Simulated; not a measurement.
# YCl6LiCs2, PBE: a self-consistent calculation at fixed positions

Program: an electronic-structure code (development build), plane waves with its own PAW datasets. The cell matches entry 4344486 of the Crystallography Open Database, at 1.022 times its volume per atom.

## Input

Lengths are in Å, energies in eV and positions fractional. Keys for the starting density, mixing and convergence are left out.

```yaml
crystal:
  lattice:
    - [0.0, 5.281411, 5.281411]
    - [5.281411, 0.0, 5.281411]
    - [5.281411, 5.281411, 0.0]
  atoms:
    - { symbol: "Y", position: [0.0, 0.0, 0.0] }
    - { symbol: Cl, position: [0.74954, 0.25046, 0.25046] }
    - { symbol: Cl, position: [0.25046, 0.74954, 0.25046] }
    - { symbol: Cl, position: [0.25046, 0.74954, 0.74954] }
    - { symbol: Cl, position: [0.74954, 0.25046, 0.74954] }
    - { symbol: Cl, position: [0.25046, 0.25046, 0.74954] }
    - { symbol: Cl, position: [0.74954, 0.74954, 0.25046] }
    - { symbol: Li, position: [0.5, 0.5, 0.5] }
    - { symbol: Cs, position: [0.25, 0.25, 0.25] }
    - { symbol: Cs, position: [0.75, 0.75, 0.75] }
kpoints:
  mp_grid: { grid: [3, 3, 3], shift: [0.0, 0.0, 0.0] }
magnetization:
  spin_polarized: false
scf:
  occupations: { method: fermi_dirac }
  lower_state_search: "off"
hamiltonian:
  pseudopotentials: { kind: paw }
  xc: pbe
basis:
  ecutwfc: 420
```

## Result

- Free energy: -21893.3749 eV per cell, -2189.3375 eV per atom (its zero depends on the PAW datasets)
- Energy extrapolated to zero smearing: -21893.3749 eV per cell
- Valence electrons: 74
- k-points at the start of the run: 4
- Spin: not polarised

Electrons near each atom are the smooth valence density's integral over a sphere (radii in Å: Y 1.40, Cl 1.28, Li 1.40, Cs 1.40). The spheres may overlap, only waves up to 11 Å⁻¹ are summed, and the values aren't ionic charges.

| Atom | Electrons |
|---|---|
| Y 1 | 8.80 |
| Cl 2 | 6.24 |
| Cl 3 | 6.24 |
| Cl 4 | 6.24 |
| Cl 5 | 6.24 |
| Cl 6 | 6.24 |
| Cl 7 | 6.24 |
| Li 8 | 2.48 |
| Cs 9 | 6.68 |
| Cs 10 | 6.68 |

Long-wave Fourier components of the smooth valence density, as its integral over the cell times exp(-iG·r), in electrons:

| h k l | d, Å | Re | Im |
|---|---|---|---|
| 0 0 1 | 6.098 | 6.12 | 0.00 |
| 0 1 0 | 6.098 | 6.12 | 0.00 |
| 1 0 0 | 6.098 | 6.12 | 0.00 |
| 1 1 1 | 6.098 | 6.12 | 0.00 |
| 0 1 1 | 5.281 | 9.71 | 0.00 |
| 1 0 1 | 5.281 | 9.71 | 0.00 |
| 1 1 0 | 5.281 | 9.71 | 0.00 |
| 0 1 -1 | 3.735 | 7.79 | 0.00 |
| 1 0 -1 | 3.735 | 7.79 | 0.00 |
| 1 1 2 | 3.735 | 7.79 | 0.00 |
| 1 2 1 | 3.735 | 7.79 | 0.00 |
| 1 -1 0 | 3.735 | 7.79 | 0.00 |
| 2 1 1 | 3.735 | 7.79 | 0.00 |
| 0 1 2 | 3.185 | 3.72 | 0.00 |

This state isn't known to be the ground state.
